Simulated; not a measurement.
# Au11Zn4Pd, r2SCAN: a self-consistent calculation at fixed positions

Program: an electronic-structure code (development build), plane waves with its own PAW datasets. The cell is a crystal's, with a point defect. It was generated, and needn't be a real material.

## Input

Lengths are in Å, energies in eV and positions fractional. Keys for the starting density, mixing and convergence are left out.

```yaml
crystal:
  lattice:
    - [-0.12931, 5.303296, 0.01075]
    - [8.269629, -2.844397, -0.191368]
    - [0.124978, -0.010767, -5.259636]
  atoms:
    - { symbol: Au, position: [0.490937, 0.501075, 0.756654] }
    - { symbol: Au, position: [0.993141, 0.49409, 0.241719] }
    - { symbol: Au, position: [0.512373, 0.5012, 0.258532] }
    - { symbol: Au, position: [0.989851, 0.494468, 0.747355] }
    - { symbol: Zn, position: [0.350705, 0.726688, 0.994197] }
    - { symbol: Zn, position: [0.138412, 0.272378, 0.509661] }
    - { symbol: Zn, position: [0.650296, 0.267579, 0.009124] }
    - { symbol: Zn, position: [0.873001, 0.723871, 0.522399] }
    - { symbol: Au, position: [0.15774, 0.332784, 0.003524] }
    - { symbol: Au, position: [0.316097, 0.668795, 0.482316] }
    - { symbol: Au, position: [0.848233, 0.668382, 0.998372] }
    - { symbol: Au, position: [0.655703, 0.330175, 0.519176] }
    - { symbol: Au, position: [0.207736, 0.003516, 0.688532] }
    - { symbol: Au, position: [0.292768, 0.989259, 0.194488] }
    - { symbol: Pd, position: [0.807993, 0.00067, 0.277139] }
    - { symbol: Au, position: [0.691487, 0.995931, 0.810975] }
kpoints:
  mp_grid: { grid: [4, 3, 4], shift: [0.0, 0.5, 0.5] }
magnetization:
  spin_polarized: false
scf:
  occupations: { method: fermi_dirac }
  lower_state_search: "off"
hamiltonian:
  pseudopotentials: { kind: paw }
  xc: r2scan
basis:
  ecutwfc: 500
```

## Result

- Free energy: -165065.1130 eV per cell, -10316.5696 eV per atom (its zero depends on the PAW datasets)
- Energy extrapolated to zero smearing: -165065.0424 eV per cell
- Valence electrons: 275
- k-points at the start of the run: 24
- Spin: not polarised

Electrons near each atom are the smooth valence density's integral over a sphere (radii in Å: Au 1.40, Zn 1.40, Pd 1.40). The spheres may overlap, only waves up to 11 Å⁻¹ are summed, and the values aren't ionic charges.

| Atom | Electrons |
|---|---|
| Au 1 | 19.17 |
| Au 2 | 19.34 |
| Au 3 | 19.12 |
| Au 4 | 19.38 |
| Zn 5 | 11.70 |
| Zn 6 | 11.64 |
| Zn 7 | 11.69 |
| Zn 8 | 11.69 |
| Au 9 | 18.98 |
| Au 10 | 18.83 |
| Au 11 | 18.94 |
| Au 12 | 18.97 |
| Au 13 | 18.01 |
| Au 14 | 18.00 |
| Pd 15 | 17.35 |
| Au 16 | 18.00 |

Long-wave Fourier components of the smooth valence density, as its integral over the cell times exp(-iG·r), in electrons:

| h k l | d, Å | Re | Im |
|---|---|---|---|
| 0 1 0 | 8.191 | -41.5 | 0.08 |
| 0 0 1 | 5.255 | 3.48 | 1.26 |
| 1 -1 0 | 5.114 | -5.54 | -3.49 |
| 1 0 0 | 4.973 | 4.05 | -1.58 |
| 0 1 1 | 4.519 | 4.11 | -0.17 |
| 0 1 -1 | 4.333 | 0.65 | 1.73 |
| 0 2 0 | 4.096 | 47.9 | 2.49 |
| 1 -2 0 | 3.897 | -2.51 | 2.36 |
| 1 1 0 | 3.715 | 0.99 | -0.71 |
| 1 -1 -1 | 3.696 | -7.00 | 4.83 |
| 1 -1 1 | 3.635 | -2.94 | 5.40 |
| 1 0 1 | 3.633 | -0.61 | 2.87 |
| 1 0 -1 | 3.591 | 1.32 | 5.92 |
| 0 2 1 | 3.305 | 2.21 | -1.12 |

This state isn't known to be the ground state.
